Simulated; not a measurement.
# LuI2, r2SCAN: a self-consistent calculation at fixed positions

Program: an electronic-structure code (development build), plane waves with its own PAW datasets. The cell is a known structure type with other elements put in, then strained and with its atoms displaced. It was generated, and needn't be a real material.

## Input

Lengths are in Å, energies in eV and positions fractional. Keys for the starting density, mixing and convergence are left out.

```yaml
crystal:
  lattice:
    - [2.279968, 3.80041, -0.002348]
    - [-2.289156, 3.805714, 0.032653]
    - [-0.054375, 0.027182, 6.901038]
  atoms:
    - { symbol: Lu, position: [0.971593, 0.015601, 0.958911] }
    - { symbol: I, position: [0.298213, 0.394957, 0.289681] }
    - { symbol: I, position: [0.692296, 0.653116, 0.780551] }
kpoints:
  mp_grid: { grid: [5, 5, 3], shift: [0.0, 0.5, 0.0] }
magnetization:
  spin_polarized: false
scf:
  occupations: { method: fermi_dirac }
  lower_state_search: "off"
hamiltonian:
  pseudopotentials: { kind: paw }
  xc: r2scan
basis:
  ecutwfc: 500
```

## Result

- Free energy: -29802.2656 eV per cell, -9934.0885 eV per atom (its zero depends on the PAW datasets)
- Energy extrapolated to zero smearing: -29802.2146 eV per cell
- Valence electrons: 59
- k-points at the start of the run: 38
- Spin: not polarised

Electrons near each atom are the smooth valence density's integral over a sphere (radii in Å: Lu 1.40, I 1.40). The spheres may overlap, only waves up to 11 Å⁻¹ are summed, and the values aren't ionic charges.

| Atom | Electrons |
|---|---|
| Lu 1 | 22.84 |
| I 2 | 15.07 |
| I 3 | 15.24 |

Long-wave Fourier components of the smooth valence density, as its integral over the cell times exp(-iG·r), in electrons:

| h k l | d, Å | Re | Im |
|---|---|---|---|
| 0 0 1 | 6.900 | 21.1 | 5.90 |
| 0 1 0 | 3.920 | 2.65 | 0.60 |
| 1 0 0 | 3.913 | 11.2 | 3.17 |
| 1 1 0 | 3.803 | 8.15 | 2.94 |
| 0 0 2 | 3.450 | -4.35 | 18.9 |
| 0 1 1 | 3.434 | 3.35 | 8.74 |
| 1 0 -1 | 3.417 | 39.0 | 3.79 |
| 1 0 1 | 3.390 | -3.93 | 11.7 |
| 0 1 -1 | 3.384 | 33.6 | -5.26 |
| 1 1 1 | 3.342 | 35.8 | -0.57 |
| 1 1 -1 | 3.320 | -1.31 | -5.09 |
| 0 1 2 | 2.613 | 25.1 | -0.77 |
| 1 0 -2 | 2.600 | 19.2 | -3.09 |
| 1 0 2 | 2.576 | 17.9 | 7.38 |

This state isn't known to be the ground state.
